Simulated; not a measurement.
# W4Zn2S8, r2SCAN: a self-consistent calculation at fixed positions

Program: an electronic-structure code (development build), plane waves with its own PAW datasets. The cell is a known structure type with other elements put in, then strained and with its atoms displaced. It was generated, and needn't be a real material.

## Input

Lengths are in Å, energies in eV and positions fractional. Keys for the starting density, mixing and convergence are left out.

```yaml
crystal:
  lattice:
    - [-0.185383, 5.222674, 5.160839]
    - [4.930033, 0.11983, 4.855627]
    - [5.092857, 5.080285, -0.042994]
  atoms:
    - { symbol: W, position: [0.999201, 0.00508, 0.98216] }
    - { symbol: W, position: [0.511, 0.006993, 0.990908] }
    - { symbol: W, position: [0.007885, 0.998821, 0.49179] }
    - { symbol: W, position: [0.987624, 0.498548, 0.004782] }
    - { symbol: Zn, position: [0.373708, 0.374644, 0.380403] }
    - { symbol: Zn, position: [0.627613, 0.634284, 0.628913] }
    - { symbol: S, position: [0.241307, 0.230592, 0.237276] }
    - { symbol: S, position: [0.217969, 0.756995, 0.773913] }
    - { symbol: S, position: [0.228983, 0.23896, 0.804077] }
    - { symbol: S, position: [0.76629, 0.207904, 0.762709] }
    - { symbol: S, position: [0.792513, 0.244152, 0.226615] }
    - { symbol: S, position: [0.775933, 0.757058, 0.77072] }
    - { symbol: S, position: [0.237723, 0.78719, 0.241323] }
    - { symbol: S, position: [0.76818, 0.761922, 0.193842] }
kpoints:
  mp_grid: { grid: [3, 3, 3], shift: [0.5, 0.5, 0.5] }
magnetization:
  spin_polarized: false
scf:
  occupations: { method: fermi_dirac }
  lower_state_search: "off"
hamiltonian:
  pseudopotentials: { kind: paw }
  xc: r2scan
basis:
  ecutwfc: 500
```

## Result

- Free energy: -55490.4857 eV per cell, -3963.6061 eV per atom (its zero depends on the PAW datasets)
- Energy extrapolated to zero smearing: -55490.3200 eV per cell
- Valence electrons: 128
- k-points at the start of the run: 14
- Spin: not polarised

Electrons near each atom are the smooth valence density's integral over a sphere (radii in Å: W 1.40, Zn 1.40, S 1.32). The spheres may overlap, only waves up to 11 Å⁻¹ are summed, and the values aren't ionic charges.

| Atom | Electrons |
|---|---|
| W 1 | 12.70 |
| W 2 | 12.65 |
| W 3 | 12.60 |
| W 4 | 12.89 |
| Zn 5 | 11.19 |
| Zn 6 | 11.16 |
| S 7 | 5.66 |
| S 8 | 5.64 |
| S 9 | 5.71 |
| S 10 | 5.76 |
| S 11 | 5.71 |
| S 12 | 5.77 |
| S 13 | 5.62 |
| S 14 | 5.75 |

Long-wave Fourier components of the smooth valence density, as its integral over the cell times exp(-iG·r), in electrons:

| h k l | d, Å | Re | Im |
|---|---|---|---|
| 1 0 0 | 6.103 | 13.8 | 1.12 |
| 0 0 1 | 5.879 | 14.3 | 1.43 |
| 1 1 1 | 5.813 | -13.0 | 0.04 |
| 0 1 0 | 5.630 | 12.4 | -0.41 |
| 0 1 1 | 5.095 | -0.67 | 0.60 |
| 1 0 1 | 5.086 | -0.21 | 2.66 |
| 1 1 0 | 5.016 | -0.75 | -0.66 |
| 1 0 -1 | 3.704 | 19.8 | 2.51 |
| 2 1 1 | 3.667 | -19.3 | -1.04 |
| 1 -1 0 | 3.603 | 18.9 | -0.32 |
| 1 1 2 | 3.596 | -19.7 | 3.82 |
| 0 1 -1 | 3.483 | 18.7 | -1.74 |
| 1 2 1 | 3.458 | -18.7 | 3.57 |
| 1 -1 -1 | 3.144 | -25.5 | -0.49 |

This state isn't known to be the ground state.
